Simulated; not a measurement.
# HgAs2O6, r2SCAN: a self-consistent calculation at fixed positions

Program: an electronic-structure code (development build), plane waves with its own PAW datasets. The cell is strained, with displaced atoms. It was generated, and needn't be a real material.

## Input

Lengths are in Å, energies in eV and positions fractional. Keys for the starting density, mixing and convergence are left out.

```yaml
crystal:
  lattice:
    - [4.80216, 0.017893, 0.021101]
    - [-2.385584, 4.017078, 0.002725]
    - [0.021689, 0.015756, 4.783053]
  atoms:
    - { symbol: Hg, position: [0.997228, 0.01008, 0.018223] }
    - { symbol: As, position: [0.33715, 0.64907, 0.528406] }
    - { symbol: As, position: [0.666403, 0.297947, 0.499298] }
    - { symbol: O, position: [0.361555, 0.97442, 0.281202] }
    - { symbol: O, position: [0.986548, 0.382525, 0.310486] }
    - { symbol: O, position: [0.631476, 0.626392, 0.295109] }
    - { symbol: O, position: [0.008056, 0.622928, 0.689247] }
    - { symbol: O, position: [0.636357, 0.027201, 0.674315] }
    - { symbol: O, position: [0.380004, 0.359503, 0.67538] }
kpoints:
  mp_grid: { grid: [4, 5, 4], shift: [0.5, 0.5, 0.0] }
magnetization:
  spin_polarized: false
scf:
  occupations: { method: fermi_dirac }
  lower_state_search: "off"
hamiltonian:
  pseudopotentials: { kind: paw }
  xc: r2scan
basis:
  ecutwfc: 500
```

## Result

- Free energy: -26958.3415 eV per cell, -2995.3713 eV per atom (its zero depends on the PAW datasets)
- Energy extrapolated to zero smearing: -26958.3415 eV per cell
- Valence electrons: 86
- k-points at the start of the run: 40
- Spin: not polarised

Electrons near each atom are the smooth valence density's integral over a sphere (radii in Å: Hg 1.40, As 1.40, O 0.95). The spheres may overlap, only waves up to 11 Å⁻¹ are summed, and the values aren't ionic charges.

| Atom | Electrons |
|---|---|
| Hg 1 | 18.50 |
| As 2 | 17.37 |
| As 3 | 18.59 |
| O 4 | 5.87 |
| O 5 | 6.04 |
| O 6 | 5.85 |
| O 7 | 5.97 |
| O 8 | 6.35 |
| O 9 | 6.07 |

Long-wave Fourier components of the smooth valence density, as the integral over the cell of the density times exp(-iG·r), in electrons:

| h k l | d, Å | Re | Im |
|---|---|---|---|
| 0 0 1 | 4.783 | -19.5 | -0.77 |
| 1 0 0 | 4.138 | -0.14 | 0.80 |
| 1 -1 0 | 4.111 | -2.63 | 2.16 |
| 0 1 0 | 4.026 | 0.72 | -2.87 |
| 1 0 1 | 3.147 | 25.6 | -2.60 |
| 1 -1 1 | 3.124 | 23.6 | -3.05 |
| 1 0 -1 | 3.112 | 22.1 | 1.55 |
| 1 -1 -1 | 3.111 | 26.1 | 0.94 |
| 0 1 1 | 3.090 | 23.4 | -0.65 |
| 0 1 -1 | 3.070 | 22.7 | 3.93 |
| 2 -1 0 | 2.401 | 14.8 | -1.91 |
| 0 0 2 | 2.391 | 9.67 | -7.76 |
| 1 1 0 | 2.350 | 16.8 | 2.19 |
| 1 -2 0 | 2.335 | 14.9 | -3.54 |

This state isn't known to be the ground state.
